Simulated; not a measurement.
# Hg2Se4B, a composed functional: a self-consistent calculation at fixed positions

Program: an electronic-structure code (development build), plane waves with its own PAW datasets. The cell is a known structure type with other elements put in, at an estimated volume. It was generated, and needn't be a real material.

## Input

Lengths are in Å, energies in eV and positions fractional. Keys for the starting density, mixing and convergence are left out.

```yaml
crystal:
  lattice:
    - [0.0, 5.61719, 0.0]
    - [5.61719, 0.0, 0.0]
    - [2.808595, 2.808595, -5.618648]
  atoms:
    - { symbol: Hg, position: [0.5, 0.5, 0.0] }
    - { symbol: Hg, position: [0.25, 0.75, 0.5] }
    - { symbol: Se, position: [0.876, 0.3123, 0.7792] }
    - { symbol: Se, position: [0.6877, 0.6552, 0.2208] }
    - { symbol: Se, position: [0.3448, 0.9085, 0.7792] }
    - { symbol: Se, position: [0.0915, 0.124, 0.2208] }
    - { symbol: B, position: [0.75, 0.25, 0.5] }
kpoints:
  mp_grid: { grid: [4, 4, 3], shift: [0.0, 0.0, 0.5] }
magnetization:
  spin_polarized: false
scf:
  occupations: { method: cold, width: 0.2961 }
  lower_state_search: "off"
hamiltonian:
  pseudopotentials: { kind: paw }
  xc:
    exchange: { pbe: { weight: 1.0, kappa: 0.695, mu: 0.1988 } }
    correlation: lyp
basis:
  ecutwfc: 420
```

## Result

- Free energy: -49502.5083 eV per cell, -7071.7869 eV per atom (its zero depends on the PAW datasets)
- Energy extrapolated to zero smearing: -49502.5206 eV per cell
- Valence electrons: 107
- k-points at the start of the run: 26
- Spin: not polarised

Electrons near each atom are the smooth valence density's integral over a sphere (radii in Å: Hg 1.40, Se 1.40, B 1.15). The spheres may overlap, only waves up to 11 Å⁻¹ are summed, and the values aren't ionic charges.

| Atom | Electrons |
|---|---|
| Hg 1 | 18.74 |
| Hg 2 | 18.64 |
| Se 3 | 14.88 |
| Se 4 | 14.88 |
| Se 5 | 14.88 |
| Se 6 | 14.88 |
| B 7 | 2.17 |

Long-wave Fourier components of the smooth valence density, as its integral over the cell times exp(-iG·r), in electrons:

| h k l | d, Å | Re | Im |
|---|---|---|---|
| 0 0 1 | 5.619 | 7.95 | 0.00 |
| 0 1 0 | 5.024 | -8.25 | 11.0 |
| 0 1 1 | 5.024 | -8.25 | -11.0 |
| 1 0 0 | 5.024 | -8.25 | -11.0 |
| 1 0 1 | 5.024 | -8.25 | 11.0 |
| 1 1 1 | 3.972 | -0.22 | 0.00 |
| 1 -1 0 | 3.972 | -0.22 | 0.00 |
| 1 1 0 | 3.243 | 28.2 | -42.5 |
| 1 1 2 | 3.243 | 28.2 | 42.5 |
| 1 -1 1 | 3.243 | 28.2 | -42.5 |
| 1 -1 -1 | 3.243 | 28.2 | 42.5 |
| 0 1 2 | 3.116 | -17.1 | 15.5 |
| 0 1 -1 | 3.116 | -17.1 | -15.5 |
| 1 0 2 | 3.116 | -17.1 | -15.5 |

This state isn't known to be the ground state.
